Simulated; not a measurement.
# Ba4As2, r2SCAN: a self-consistent calculation at fixed positions

Program: an electronic-structure code (development build), plane waves with its own PAW datasets. The cell is a known structure type with other elements put in, then strained and with its atoms displaced. It was generated, and needn't be a real material.

## Input

Lengths are in Å, energies in eV and positions fractional. Keys for the starting density, mixing and convergence are left out.

```yaml
crystal:
  lattice:
    - [5.301048, 0.008194, -0.012293]
    - [-2.643428, 4.532233, 0.026125]
    - [-0.022623, 0.042453, 9.681544]
  atoms:
    - { symbol: Ba, position: [0.933144, 0.88123, 0.991854] }
    - { symbol: Ba, position: [0.920249, 0.923345, 0.549317] }
    - { symbol: As, position: [0.640392, 0.326097, 0.266264] }
    - { symbol: As, position: [0.340808, 0.74424, 0.750791] }
    - { symbol: Ba, position: [0.334967, 0.668817, 0.249209] }
    - { symbol: Ba, position: [0.648023, 0.345123, 0.748783] }
kpoints:
  mp_grid: { grid: [4, 4, 2], shift: [0.0, 0.0, 0.5] }
magnetization:
  spin_polarized: false
scf:
  occupations: { method: fermi_dirac, width: 0.0316 }
  lower_state_search: "off"
hamiltonian:
  pseudopotentials: { kind: paw }
  xc: r2scan
basis:
  ecutwfc: 500
```

## Result

- Free energy: -33590.7640 eV per cell, -5598.4607 eV per atom (its zero depends on the PAW datasets)
- Energy extrapolated to zero smearing: -33590.7565 eV per cell
- Valence electrons: 70
- k-points at the start of the run: 16
- Spin: not polarised

Electrons near each atom are the smooth valence density's integral over a sphere (radii in Å: Ba 1.40, As 1.40). The spheres may overlap, only waves up to 11 Å⁻¹ are summed, and the values aren't ionic charges.

| Atom | Electrons |
|---|---|
| Ba 1 | 7.37 |
| Ba 2 | 7.38 |
| As 3 | 14.04 |
| As 4 | 14.16 |
| Ba 5 | 7.44 |
| Ba 6 | 7.55 |

Long-wave Fourier components of the smooth valence density, as its integral over the cell times exp(-iG·r), in electrons:

| h k l | d, Å | Re | Im |
|---|---|---|---|
| 0 0 1 | 9.681 | -1.01 | 3.21 |
| 0 0 2 | 4.841 | -26.9 | -0.36 |
| 1 0 0 | 4.583 | -10.9 | 4.11 |
| 1 -1 0 | 4.571 | -8.81 | -6.78 |
| 0 1 0 | 4.536 | -3.03 | 8.34 |
| 1 -1 -1 | 4.147 | 8.62 | 1.84 |
| 1 0 1 | 4.143 | 10.9 | 0.96 |
| 1 0 -1 | 4.142 | -8.55 | -3.67 |
| 0 1 1 | 4.122 | -14.8 | 8.79 |
| 1 -1 1 | 4.120 | -7.88 | -2.94 |
| 0 1 -1 | 4.094 | 14.7 | -3.91 |
| 1 -1 -2 | 3.337 | 21.4 | 5.53 |
| 1 0 2 | 3.329 | 22.9 | 1.32 |
| 1 0 -2 | 3.327 | 24.1 | 7.40 |

This state isn't known to be the ground state.
